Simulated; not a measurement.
# As2CaMn2, r2SCAN: a self-consistent calculation at fixed positions

Program: an electronic-structure code (development build), plane waves with its own PAW datasets. The cell is a known structure type with other elements put in, at an estimated volume. It was generated, and needn't be a real material.

## Input

Lengths are in Å, energies in eV and positions fractional. Keys for the starting density, mixing and convergence are left out.

```yaml
crystal:
  lattice:
    - [2.106191, 3.648029, 0.0]
    - [-2.106191, 3.648029, 0.0]
    - [0.0, 0.0, 7.099245]
  atoms:
    - { symbol: As, position: [0.3333, 0.3334, 0.26] }
    - { symbol: As, position: [0.6667, 0.6666, 0.74] }
    - { symbol: Ca, position: [0.0, 0.0, 0.0] }
    - { symbol: Mn, position: [0.3333, 0.3334, 0.62] }
    - { symbol: Mn, position: [0.6667, 0.6666, 0.38] }
kpoints:
  mp_grid: { grid: [5, 5, 3], shift: [0.0, 0.0, 0.5] }
magnetization:
  spin_polarized: false
scf:
  occupations: { method: fermi_dirac }
  lower_state_search: "off"
hamiltonian:
  pseudopotentials: { kind: paw }
  xc: r2scan
basis:
  ecutwfc: 500
```

## Result

- Free energy: -19358.4210 eV per cell, -3871.6842 eV per atom (its zero depends on the PAW datasets)
- Energy extrapolated to zero smearing: -19358.2866 eV per cell
- Valence electrons: 70
- k-points at the start of the run: 24
- Spin: not polarised

Electrons near each atom are the smooth valence density's integral over a sphere (radii in Å: As 1.40, Ca 1.40, Mn 1.40). The spheres may overlap, only waves up to 11 Å⁻¹ are summed, and the values aren't ionic charges.

| Atom | Electrons |
|---|---|
| As 1 | 14.19 |
| As 2 | 14.19 |
| Ca 3 | 8.40 |
| Mn 4 | 14.25 |
| Mn 5 | 14.25 |

Long-wave Fourier components of the smooth valence density, as its integral over the cell times exp(-iG·r), in electrons:

| h k l | d, Å | Re | Im |
|---|---|---|---|
| 0 0 1 | 7.099 | -13.4 | 0.00 |
| 0 1 0 | 3.648 | -16.4 | 0.00 |
| 1 1 0 | 3.648 | -16.4 | 0.00 |
| 1 0 0 | 3.648 | -16.4 | 0.00 |
| 0 0 2 | 3.550 | -14.4 | 0.00 |
| 0 1 1 | 3.245 | 9.09 | 0.00 |
| 0 1 -1 | 3.245 | 19.9 | 0.00 |
| 1 1 1 | 3.245 | 19.9 | 0.00 |
| 1 1 -1 | 3.245 | 9.08 | 0.00 |
| 1 0 1 | 3.245 | 9.08 | 0.00 |
| 1 0 -1 | 3.245 | 19.9 | 0.00 |
| 0 1 2 | 2.544 | -0.95 | 0.00 |
| 0 1 -2 | 2.544 | 27.1 | 0.00 |
| 1 1 2 | 2.544 | 27.1 | 0.00 |

This state isn't known to be the ground state.
